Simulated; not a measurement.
# Si2Mo2PrC, PBE +U: a self-consistent calculation at fixed positions

Program: an electronic-structure code (development build), plane waves with its own PAW datasets. The cell matches entry 8102954 of the Crystallography Open Database, at 0.989 times its volume per atom.

## Input

Lengths are in Å, energies in eV and positions fractional. Keys for the starting density, mixing and convergence are left out.

```yaml
crystal:
  lattice:
    - [4.19850241, 0.0, 0.0]
    - [0.0, 4.19850241, 0.0]
    - [0.0, 0.0, 5.38953442]
  atoms:
    - { symbol: Si, position: [0.5, 0.5, 0.2788] }
    - { symbol: Si, position: [0.5, 0.5, 0.7212] }
    - { symbol: Mo, position: [0.0, 0.5, 0.0], spin: 2.0 }
    - { symbol: Mo, position: [0.5, 0.0, 0.0], spin: 2.0 }
    - { symbol: Pr, position: [0.0, 0.0, 0.5], spin: 2.0 }
    - { symbol: C, position: [0.0, 0.0, 0.0] }
kpoints:
  mp_grid: { grid: [4, 4, 4], shift: [0.0, 0.0, 0.5] }
magnetization:
  spin_polarized: true
scf:
  occupations: { method: fermi_dirac, width: 0.0799 }
hamiltonian:
  pseudopotentials: { kind: paw }
  xc: pbe
  hubbard:
    projectors: all-electron-ortho-atomic
    sites:
      - { species: Mo, l: d, u: 3.42, j: 0.59 }
      - { species: Pr, l: f, u: 6.94, j: 0.68 }
basis:
  ecutwfc: 420
```

## Result

- Free energy: -18364.6967 eV per cell, -3060.7828 eV per atom (its zero depends on the PAW datasets)
- Energy extrapolated to zero smearing: -18364.6714 eV per cell
- Valence electrons: 53
- k-points at the start of the run: 32 (the crystal's symmetry wasn't imposed)
- Spin: collinear
- Total spin moment of the cell: about 1.5 μB

Electrons near each atom are the smooth valence density's integral over a sphere (radii in Å: Si 1.40, Mo 1.40, Pr 1.40, C 1.06). The spheres may overlap, only waves up to 11 Å⁻¹ are summed, and the values aren't ionic charges. The spin moments are the program's own, from other spheres that don't overlap.

| Atom | Electrons | Spin moment, μB |
|---|---|---|
| Si 1 | 3.69 | 0.01 |
| Si 2 | 3.69 | 0.01 |
| Mo 3 | 13.05 | -0.16 |
| Mo 4 | 13.04 | -0.23 |
| Pr 5 | 10.42 | 1.96 |
| C 6 | 3.99 | 0.06 |

Long-wave Fourier components of the smooth valence density, as its integral over the cell times exp(-iG·r), in electrons:

| h k l | d, Å | Re | Im |
|---|---|---|---|
| 0 0 1 | 5.389 | 15.7 | 0.00 |
| 0 1 0 | 4.199 | 6.90 | 0.00 |
| 1 0 0 | 4.199 | 6.91 | 0.00 |
| 0 1 1 | 3.312 | -3.30 | 0.00 |
| 0 1 -1 | 3.312 | -3.30 | 0.00 |
| 1 0 1 | 3.312 | -3.29 | 0.00 |
| 1 0 -1 | 3.312 | -3.30 | 0.00 |
| 1 1 0 | 2.969 | -5.39 | 0.00 |
| 1 -1 0 | 2.969 | -5.39 | 0.00 |
| 0 0 2 | 2.695 | 19.0 | 0.00 |
| 1 1 1 | 2.600 | -15.7 | 0.00 |
| 1 1 -1 | 2.600 | -15.7 | 0.00 |
| 1 -1 1 | 2.600 | -15.7 | 0.00 |
| 1 -1 -1 | 2.600 | -15.7 | 0.00 |

This state isn't known to be the ground state. An open f shell has many self-consistent states, and a run often ends in a higher one.
